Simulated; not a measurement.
# ErBRh3, r2SCAN: a self-consistent calculation at fixed positions

Program: an electronic-structure code (development build), plane waves with its own PAW datasets. The cell is strained, with displaced atoms. It was generated, and needn't be a real material.

## Input

Lengths are in Å, energies in eV and positions fractional. Keys for the starting density, mixing and convergence are left out.

```yaml
crystal:
  lattice:
    - [4.163329, -0.001373, 0.015491]
    - [-0.001373, 4.159216, 0.003608]
    - [0.015491, 0.003608, 4.168833]
  atoms:
    - { symbol: Er, position: [0.996121, 0.017739, 0.97214] }
    - { symbol: B, position: [0.520067, 0.442612, 0.512916] }
    - { symbol: Rh, position: [0.021246, 0.528575, 0.556017] }
    - { symbol: Rh, position: [0.521541, 0.986529, 0.498726] }
    - { symbol: Rh, position: [0.515662, 0.521, 0.009905] }
kpoints:
  mp_grid: { grid: [4, 4, 4], shift: [0.5, 0.5, 0.0] }
magnetization:
  spin_polarized: false
scf:
  occupations: { method: fermi_dirac, width: 0.0523 }
  lower_state_search: standard
hamiltonian:
  pseudopotentials: { kind: paw }
  xc: r2scan
basis:
  ecutwfc: 500
```

## Result

- Free energy: -31501.8560 eV per cell, -6300.3712 eV per atom (its zero depends on the PAW datasets)
- Energy extrapolated to zero smearing: -31501.7524 eV per cell
- Valence electrons: 76
- k-points at the start of the run: 32
- Spin: not polarised

Electrons near each atom are the smooth valence density's integral over a sphere (radii in Å: Er 1.40, B 1.15, Rh 1.40). The spheres may overlap, only waves up to 11 Å⁻¹ are summed, and the values aren't ionic charges.

| Atom | Electrons |
|---|---|
| Er 1 | 20.14 |
| B 2 | 3.50 |
| Rh 3 | 16.54 |
| Rh 4 | 16.60 |
| Rh 5 | 16.51 |

Long-wave Fourier components of the smooth valence density, as its integral over the cell times exp(-iG·r), in electrons:

| h k l | d, Å | Re | Im |
|---|---|---|---|
| 0 0 1 | 4.169 | 2.58 | 6.84 |
| 1 0 0 | 4.163 | 2.14 | 2.00 |
| 0 1 0 | 4.159 | 2.35 | 2.59 |
| 1 0 1 | 2.957 | 6.03 | 7.90 |
| 0 1 1 | 2.947 | 3.75 | -2.96 |
| 1 -1 0 | 2.943 | 5.00 | 3.45 |
| 0 1 -1 | 2.942 | 4.22 | -1.70 |
| 1 1 0 | 2.941 | 5.20 | 0.50 |
| 1 0 -1 | 2.935 | 5.03 | -5.63 |
| 1 1 1 | 2.411 | 34.9 | -7.25 |
| 1 -1 1 | 2.409 | 36.1 | -0.39 |
| 1 -1 -1 | 2.400 | 36.1 | 2.10 |
| 1 1 -1 | 2.396 | 36.4 | -5.06 |
| 0 0 2 | 2.084 | 30.1 | -1.77 |

This state isn't known to be the ground state.
